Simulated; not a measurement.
# Cl6SmYRb2, PBE: a self-consistent calculation at fixed positions

Program: an electronic-structure code (development build), plane waves with its own PAW datasets. The cell is a known structure type with other elements put in, then strained and with its atoms displaced. It was generated, and needn't be a real material.

## Input

Lengths are in Å, energies in eV and positions fractional. Keys for the starting density, mixing and convergence are left out.

```yaml
crystal:
  lattice:
    - [0.062129, 5.238977, 5.233683]
    - [5.258345, -0.009942, 5.305754]
    - [5.169189, 5.221892, 0.079214]
  atoms:
    - { symbol: Cl, position: [0.761122, 0.239302, 0.240608] }
    - { symbol: Cl, position: [0.249902, 0.755648, 0.239049] }
    - { symbol: Cl, position: [0.24574, 0.763164, 0.761253] }
    - { symbol: Cl, position: [0.756458, 0.24154, 0.749055] }
    - { symbol: Cl, position: [0.246466, 0.251752, 0.749443] }
    - { symbol: Cl, position: [0.746948, 0.764111, 0.250767] }
    - { symbol: Sm, position: [0.490888, 0.508492, 0.49462] }
    - { symbol: "Y", position: [0.006518, 0.004388, 0.988323] }
    - { symbol: Rb, position: [0.247609, 0.253222, 0.241834] }
    - { symbol: Rb, position: [0.742294, 0.749278, 0.749637] }
kpoints:
  mp_grid: { grid: [3, 3, 3], shift: [0.0, 0.5, 0.0] }
magnetization:
  spin_polarized: false
scf:
  occupations: { method: fermi_dirac }
  lower_state_search: "off"
hamiltonian:
  pseudopotentials: { kind: paw }
  xc: pbe
basis:
  ecutwfc: 420
```

## Result

- Free energy: -25119.5627 eV per cell, -2511.9563 eV per atom (its zero depends on the PAW datasets)
- Energy extrapolated to zero smearing: -25119.0791 eV per cell
- Valence electrons: 87
- k-points at the start of the run: 14
- Spin: not polarised

Electrons near each atom are the smooth valence density's integral over a sphere (radii in Å: Cl 1.28, Sm 1.40, Y 1.40, Rb 1.40). The spheres may overlap, only waves up to 11 Å⁻¹ are summed, and the values aren't ionic charges.

| Atom | Electrons |
|---|---|
| Cl 1 | 6.31 |
| Cl 2 | 6.32 |
| Cl 3 | 6.34 |
| Cl 4 | 6.30 |
| Cl 5 | 6.32 |
| Cl 6 | 6.30 |
| Sm 7 | 13.92 |
| Y 8 | 9.19 |
| Rb 9 | 7.43 |
| Rb 10 | 7.43 |

Long-wave Fourier components of the smooth valence density, as its integral over the cell times exp(-iG·r), in electrons:

| h k l | d, Å | Re | Im |
|---|---|---|---|
| 0 1 0 | 6.089 | -2.81 | 0.44 |
| 1 1 1 | 6.073 | -2.75 | -0.51 |
| 1 0 0 | 5.977 | -3.92 | -1.12 |
| 0 0 1 | 5.951 | -3.11 | 0.20 |
| 1 0 1 | 5.235 | 18.9 | 0.36 |
| 1 1 0 | 5.228 | 19.0 | -0.96 |
| 0 1 1 | 5.181 | 19.0 | -0.02 |
| 1 2 1 | 3.735 | 18.6 | 1.57 |
| 2 1 1 | 3.702 | 18.2 | 1.14 |
| 0 1 -1 | 3.697 | 18.3 | -1.25 |
| 1 -1 0 | 3.692 | 18.3 | 2.51 |
| 1 1 2 | 3.673 | 18.3 | 1.58 |
| 1 0 -1 | 3.628 | 18.0 | -1.00 |
| 1 2 0 | 3.176 | -2.56 | -0.07 |

This state isn't known to be the ground state.
